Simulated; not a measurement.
# K4Sb4Mn4, r2SCAN: a self-consistent calculation at fixed positions

Program: an electronic-structure code (development build), plane waves with its own PAW datasets. The cell is a slab in vacuum. It was generated, and needn't be a real material.

## Input

Lengths are in Å, energies in eV and positions fractional. Keys for the starting density, mixing and convergence are left out.

```yaml
crystal:
  lattice:
    - [7.870164, 0.0, 0.0]
    - [-0.181754, 4.71932, 0.0]
    - [0.0, 0.0, 24.42375291]
  atoms:
    - { symbol: K, position: [0.661406, 0.024247, 0.36759516] }
    - { symbol: K, position: [0.628594, 0.004233, 0.56000516] }
    - { symbol: K, position: [0.335682, 0.523068, 0.46379539] }
    - { symbol: K, position: [0.296059, 0.462421, 0.65187226] }
    - { symbol: Sb, position: [0.23293, 0.974482, 0.34802186] }
    - { symbol: Sb, position: [0.200373, 0.94452, 0.55573278] }
    - { symbol: Sb, position: [0.794512, 0.505863, 0.46447751] }
    - { symbol: Sb, position: [0.752482, 0.519976, 0.64628857] }
    - { symbol: Mn, position: [0.003279, 0.046937, 0.45733431] }
    - { symbol: Mn, position: [0.9567, 0.946773, 0.65197814] }
    - { symbol: Mn, position: [0.981445, 0.508532, 0.36915033] }
    - { symbol: Mn, position: [0.00183, 0.511599, 0.54770091] }
kpoints:
  mp_grid: { grid: [3, 4, 1], shift: [0.5, 0.0, 0.0] }
magnetization:
  spin_polarized: false
scf:
  occupations: { method: fermi_dirac }
  lower_state_search: "off"
hamiltonian:
  pseudopotentials: { kind: paw }
  xc: r2scan
efield:
  axis: 3
  dipole_correction: true
basis:
  ecutwfc: 500
```

## Result

- Free energy: -47770.6785 eV per cell, -3980.8899 eV per atom (its zero depends on the PAW datasets)
- Energy extrapolated to zero smearing: -47770.3907 eV per cell
- Valence electrons: 156
- k-points at the start of the run: 7
- Spin: not polarised

Electrons near each atom are the smooth valence density's integral over a sphere (radii in Å: K 1.40, Sb 1.40, Mn 1.40). The spheres may overlap, only waves up to 11 Å⁻¹ are summed, and the values aren't ionic charges.

| Atom | Electrons |
|---|---|
| K 1 | 7.84 |
| K 2 | 7.88 |
| K 3 | 7.87 |
| K 4 | 7.84 |
| Sb 5 | 12.95 |
| Sb 6 | 13.19 |
| Sb 7 | 13.19 |
| Sb 8 | 13.11 |
| Mn 9 | 13.97 |
| Mn 10 | 14.00 |
| Mn 11 | 13.90 |
| Mn 12 | 14.17 |

Long-wave Fourier components of the smooth valence density, as its integral over the cell times exp(-iG·r), in electrons:

| h k l | d, Å | Re | Im |
|---|---|---|---|
| 0 0 1 | 24.424 | -121 | 5.13 |
| 0 0 2 | 12.212 | 44.5 | -5.06 |
| 0 0 3 | 8.141 | 18.8 | 0.37 |
| 1 0 0 | 7.864 | 49.6 | 3.21 |
| 1 0 1 | 7.486 | -49.0 | -1.72 |
| 1 0 -1 | 7.486 | -30.4 | -3.64 |
| 1 0 2 | 6.612 | 24.4 | 1.35 |
| 1 0 -2 | 6.612 | 10.3 | 0.46 |
| 0 0 4 | 6.106 | -31.7 | 3.31 |
| 1 0 3 | 5.656 | 8.73 | -1.63 |
| 1 0 -3 | 5.656 | -4.97 | 5.33 |
| 0 0 5 | 4.885 | 2.95 | -1.65 |
| 1 0 4 | 4.823 | -28.2 | 0.91 |
| 1 0 -4 | 4.823 | 13.9 | -8.73 |

This state isn't known to be the ground state.
